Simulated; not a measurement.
# Ag4La4Rb3CsS12, PBE: a self-consistent calculation at fixed positions

Program: an electronic-structure code (development build), plane waves with its own PAW datasets. The cell is a crystal's, with a point defect. It was generated, and needn't be a real material.

## Input

Lengths are in Å, energies in eV and positions fractional. Keys for the starting density, mixing and convergence are left out.

```yaml
crystal:
  lattice:
    - [8.24677, -0.117693, -0.034847]
    - [2.166017, -7.276042, 0.334479]
    - [0.044668, 0.496283, -10.373523]
  atoms:
    - { symbol: Ag, position: [0.245588, 0.081873, 0.254434] }
    - { symbol: Ag, position: [0.733244, 0.059542, 0.245017] }
    - { symbol: Ag, position: [0.28049, 0.901943, 0.736628] }
    - { symbol: Ag, position: [0.761962, 0.905881, 0.751417] }
    - { symbol: La, position: [0.012042, 0.005058, 0.505698] }
    - { symbol: La, position: [0.484194, 0.015433, 0.494958] }
    - { symbol: La, position: [0.973707, 0.024894, 0.989385] }
    - { symbol: La, position: [0.523475, 0.992356, 0.011212] }
    - { symbol: Rb, position: [0.386027, 0.50842, 0.257075] }
    - { symbol: Rb, position: [0.887196, 0.505934, 0.258727] }
    - { symbol: Rb, position: [0.133307, 0.489765, 0.746929] }
    - { symbol: Cs, position: [0.627917, 0.468345, 0.74451] }
    - { symbol: S, position: [0.019157, 0.90693, 0.240826] }
    - { symbol: S, position: [0.535838, 0.88573, 0.247045] }
    - { symbol: S, position: [0.443151, 0.151272, 0.752911] }
    - { symbol: S, position: [0.994201, 0.115934, 0.756427] }
    - { symbol: S, position: [0.198862, 0.235153, 0.459533] }
    - { symbol: S, position: [0.66948, 0.230018, 0.448716] }
    - { symbol: S, position: [0.31089, 0.754686, 0.962746] }
    - { symbol: S, position: [0.821906, 0.738226, 0.968621] }
    - { symbol: S, position: [0.323156, 0.764551, 0.546386] }
    - { symbol: S, position: [0.794996, 0.752148, 0.538157] }
    - { symbol: S, position: [0.21145, 0.204945, 0.008608] }
    - { symbol: S, position: [0.677718, 0.266087, 0.048189] }
kpoints:
  mp_grid: { grid: [3, 3, 2], shift: [0.5, 0.0, 0.0] }
magnetization:
  spin_polarized: false
scf:
  occupations: { method: fermi_dirac }
  lower_state_search: "off"
hamiltonian:
  pseudopotentials: { kind: paw }
  xc: pbe
basis:
  ecutwfc: 420
```

## Result

- Free energy: -81683.1276 eV per cell, -3403.4636 eV per atom (its zero depends on the PAW datasets)
- Energy extrapolated to zero smearing: -81682.7789 eV per cell
- Valence electrons: 228
- k-points at the start of the run: 10
- Spin: not polarised

Electrons near each atom are the smooth valence density's integral over a sphere (radii in Å: Ag 1.40, La 1.40, Rb 1.40, Cs 1.40, S 1.32). The spheres may overlap, only waves up to 11 Å⁻¹ are summed, and the values aren't ionic charges.

| Atom | Electrons |
|---|---|
| Ag 1 | 18.24 |
| Ag 2 | 18.38 |
| Ag 3 | 18.38 |
| Ag 4 | 18.08 |
| La 5 | 8.33 |
| La 6 | 8.52 |
| La 7 | 8.42 |
| La 8 | 8.44 |
| Rb 9 | 7.46 |
| Rb 10 | 7.45 |
| Rb 11 | 7.47 |
| Cs 12 | 6.71 |
| S 13 | 5.45 |
| S 14 | 5.56 |
| S 15 | 5.29 |
| S 16 | 5.50 |
| S 17 | 5.56 |
| S 18 | 5.43 |
| S 19 | 5.21 |
| S 20 | 5.33 |
| S 21 | 5.62 |
| S 22 | 5.32 |
| S 23 | 5.32 |
| S 24 | 5.39 |

Long-wave Fourier components of the smooth valence density, as its integral over the cell times exp(-iG·r), in electrons:

| h k l | d, Å | Re | Im |
|---|---|---|---|
| 0 0 1 | 10.338 | -1.46 | 0.04 |
| 1 0 0 | 7.867 | -5.53 | -0.68 |
| 0 1 0 | 7.220 | 84.0 | 0.40 |
| 1 0 1 | 6.372 | 5.31 | 8.04 |
| 1 1 0 | 6.354 | -5.47 | 0.14 |
| 0 1 -1 | 6.203 | 26.9 | 3.18 |
| 1 0 -1 | 6.154 | -2.22 | 3.78 |
| 0 1 1 | 5.671 | -27.2 | -3.78 |
| 1 1 -1 | 5.550 | -0.98 | 1.00 |
| 1 1 1 | 5.286 | 3.49 | 5.70 |
| 0 0 2 | 5.169 | -46.3 | -1.11 |
| 1 -1 0 | 4.667 | 1.58 | 0.29 |
| 0 1 -2 | 4.406 | -19.1 | -0.65 |
| 1 0 2 | 4.393 | 1.48 | 3.57 |

This state isn't known to be the ground state.
